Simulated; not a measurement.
# Ca, PBE: a self-consistent calculation at fixed positions

Program: an electronic-structure code (development build), plane waves with its own PAW datasets. The system is an isolated atom, molecule or cluster in a periodic box.

## Input

Lengths are in Å, energies in eV and positions fractional. Keys for the starting density, mixing and convergence are left out.

```yaml
crystal:
  lattice:
    - [10.28135, 0.0, 0.0]
    - [0.0, 8.859659, 0.0]
    - [0.0, 0.0, 8.96346]
  atoms:
    - { symbol: Ca, position: [0.178822, 0.145426, 0.310492] }
kpoints:
  mp_grid: { grid: [1, 1, 1], shift: [0.0, 0.0, 0.0] }
magnetization:
  spin_polarized: false
scf:
  occupations: { method: fermi_dirac }
  lower_state_search: "off"
hamiltonian:
  pseudopotentials: { kind: paw }
  xc: pbe
basis:
  ecutwfc: 420
```

## Result

- Free energy: -1815.0355 eV per cell, -1815.0355 eV per atom (its zero depends on the PAW datasets)
- Energy extrapolated to zero smearing: -1815.0350 eV per cell
- Valence electrons: 10
- k-points at the start of the run: 1
- Spin: not polarised

Electrons near each atom are the smooth valence density's integral over a sphere (radii in Å: Ca 1.40). The spheres may overlap, only waves up to 11 Å⁻¹ are summed, and the values aren't ionic charges.

| Atom | Electrons |
|---|---|
| Ca 1 | 8.19 |

Long-wave Fourier components of the smooth valence density, as its integral over the cell times exp(-iG·r), in electrons:

| h k l | d, Å | Re | Im |
|---|---|---|---|
| 1 0 0 | 10.281 | 3.97 | -8.28 |
| 0 0 1 | 8.963 | -3.32 | -8.32 |
| 0 1 0 | 8.860 | 5.45 | -7.07 |
| 1 0 1 | 6.756 | -8.34 | -0.56 |
| 1 0 -1 | 6.756 | 5.66 | 6.15 |
| 1 1 0 | 6.712 | -3.75 | -7.45 |
| 1 -1 0 | 6.712 | 8.15 | -1.74 |
| 0 1 1 | 6.301 | -7.85 | -2.23 |
| 0 1 -1 | 6.301 | 4.15 | 7.02 |
| 1 1 1 | 5.372 | -5.10 | 5.77 |
| 1 1 -1 | 5.372 | 7.67 | -0.67 |
| 1 -1 1 | 5.372 | -4.29 | -6.40 |
| 1 -1 -1 | 5.372 | -1.30 | 7.59 |
| 2 0 0 | 5.141 | -4.75 | -5.92 |

This state isn't known to be the ground state.
